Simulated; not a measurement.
# Fe2, revPBE: a self-consistent calculation at fixed positions

Program: an electronic-structure code (development build), plane waves with its own PAW datasets. The cell is a known structure type with other elements put in, at an estimated volume. It was generated, and needn't be a real material.

## Input

Lengths are in Å, energies in eV and positions fractional. Keys for the starting density, mixing and convergence are left out.

```yaml
crystal:
  lattice:
    - [2.55997059, -0.06065408, -0.03115896]
    - [-1.34472134, 2.37628192, -0.06292191]
    - [-0.01887571, 0.04924355, 4.13466878]
  atoms:
    - { symbol: Fe, position: [0.340863639, 0.697658135, 0.250453955], spin: 3.06, spin_axis: [0.0, 0.0, 1.0] }
    - { symbol: Fe, position: [0.64094033, 0.377628166, 0.734814751], spin: 3.06, spin_axis: [0.86603, 0.0, -0.5] }
kpoints:
  mp_grid: { grid: [8, 8, 4], shift: [0.5, 0.0, 0.5] }
magnetization:
  noncollinear: true
  spin_orbit: false
scf:
  occupations: { method: fermi_dirac, width: 0.1315 }
hamiltonian:
  pseudopotentials: { kind: paw }
  xc: revpbe
basis:
  ecutwfc: 420
```

## Result

The moments were held by a constraint that the input above leaves out: spin_locking {"lock_directions": true}.

- Free energy: -8967.3594 eV per cell, -4483.6797 eV per atom (its zero depends on the PAW datasets)
- Energy extrapolated to zero smearing: -8967.2709 eV per cell
- Valence electrons: 32
- k-points at the start of the run: 128
- Spin: spinor wavefunctions
- Total spin moment of the cell: about (1.8, 0.0, 1.1) μB

Electrons near each atom are the smooth valence density's integral over a sphere (radii in Å: Fe 1.40). The spheres may overlap, only waves up to 11 Å⁻¹ are summed, and the values aren't ionic charges. The spin moments are the program's own, under a smooth weight round each atom that overlaps its neighbours', so an atom can show some of a neighbour's spin and they needn't add up to the total.

| Atom | Electrons | Spin moment (x, y, z), μB |
|---|---|---|
| Fe 1 | 15.79 | 0.01, 0.00, 2.06 |
| Fe 2 | 15.79 | 1.79, 0.00, -1.02 |

Long-wave Fourier components of the smooth valence density, as its integral over the cell times exp(-iG·r), in electrons:

| h k l | d, Å | Re | Im |
|---|---|---|---|
| 0 0 1 | 4.133 | -1.30 | -0.06 |
| 0 1 0 | 2.345 | -10.0 | 2.42 |
| 1 -1 0 | 2.295 | -6.65 | -2.01 |
| 1 0 0 | 2.198 | -10.7 | -0.61 |
| 0 0 2 | 2.067 | -17.1 | -1.59 |
| 0 1 -1 | 2.059 | -13.5 | 3.91 |
| 0 1 1 | 2.020 | 14.4 | -2.77 |
| 1 -1 -1 | 2.011 | -14.8 | -3.74 |
| 1 -1 1 | 2.002 | 14.9 | 5.27 |
| 1 0 -1 | 1.962 | 13.7 | 0.15 |
| 1 0 1 | 1.920 | -12.4 | -1.29 |
| 0 1 -2 | 1.568 | 7.38 | -2.52 |
| 1 -1 -2 | 1.540 | 5.56 | 1.13 |
| 0 1 2 | 1.534 | 5.48 | -0.79 |
